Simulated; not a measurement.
# Ge6Ta3, ωPBEh: a self-consistent calculation at fixed positions

Program: an electronic-structure code (development build), plane waves with its own PAW datasets. The cell matches entry 1528656 of the Crystallography Open Database, at 0.998 times its volume per atom.

## Input

Lengths are in Å, energies in eV and positions fractional. Keys for the starting density, mixing and convergence are left out.

```yaml
crystal:
  lattice:
    - [2.467387, 4.273637, 0.0]
    - [-2.467387, 4.273637, 0.0]
    - [0.0, 0.0, 6.725604]
  atoms:
    - { symbol: Ge, position: [0.164, 0.164, 0.5] }
    - { symbol: Ge, position: [0.836, 0.328, 0.83333] }
    - { symbol: Ge, position: [0.672, 0.164, 0.16667] }
    - { symbol: Ge, position: [0.836, 0.836, 0.5] }
    - { symbol: Ge, position: [0.164, 0.672, 0.83333] }
    - { symbol: Ge, position: [0.328, 0.836, 0.16667] }
    - { symbol: Ta, position: [0.5, 0.5, 0.5] }
    - { symbol: Ta, position: [0.5, 0.0, 0.83333] }
    - { symbol: Ta, position: [0.0, 0.5, 0.16667] }
kpoints:
  mp_grid: { grid: [3, 3, 2], shift: [0, 0, 0] }
magnetization:
  spin_polarized: false
scf:
  occupations: { method: fermi_dirac }
hamiltonian:
  pseudopotentials: { kind: paw }
  xc: wpbeh
basis:
  ecutwfc: 420
```

## Result

The hybrid ran on the mesh above. Its free energy and density were then corrected to a 4×4×3 mesh, by adding the change that a PBE run showed between the two meshes.

- Free energy: -55546.2219 eV per cell, -6171.8024 eV per atom (its zero depends on the PAW datasets)
- Valence electrons: 123
- k-points at the start of the run: 6
- Spin: not polarised

Electrons near each atom are the smooth valence density's integral over a sphere (radii in Å: Ge 1.40, Ta 1.40). The spheres may overlap, only waves up to 11 Å⁻¹ are summed, and the values aren't ionic charges.

| Atom | Electrons |
|---|---|
| Ge 1 | 13.24 |
| Ge 2 | 13.24 |
| Ge 3 | 13.24 |
| Ge 4 | 13.24 |
| Ge 5 | 13.24 |
| Ge 6 | 13.24 |
| Ta 7 | 11.21 |
| Ta 8 | 11.21 |
| Ta 9 | 11.21 |

Long-wave Fourier components of the smooth valence density, as its integral over the cell times exp(-iG·r), in electrons:

| h k l | d, Å | Re | Im |
|---|---|---|---|
| 0 1 0 | 4.274 | 3.68 | 0.00 |
| 1 0 0 | 4.274 | 3.68 | 0.00 |
| 1 1 0 | 4.274 | 3.68 | 0.00 |
| 0 1 1 | 3.607 | -2.53 | -4.39 |
| 0 1 -1 | 3.607 | -2.53 | 4.39 |
| 1 0 1 | 3.607 | -2.53 | 4.39 |
| 1 0 -1 | 3.607 | -2.53 | -4.39 |
| 1 1 1 | 3.607 | 5.06 | 0.00 |
| 1 1 -1 | 3.607 | 5.06 | 0.00 |
| 0 1 2 | 2.643 | 3.32 | -5.76 |
| 0 1 -2 | 2.643 | 3.32 | 5.76 |
| 1 0 2 | 2.643 | 3.32 | 5.76 |
| 1 0 -2 | 2.643 | 3.32 | -5.76 |
| 1 1 2 | 2.643 | -6.65 | 0.00 |

This state isn't known to be the ground state.
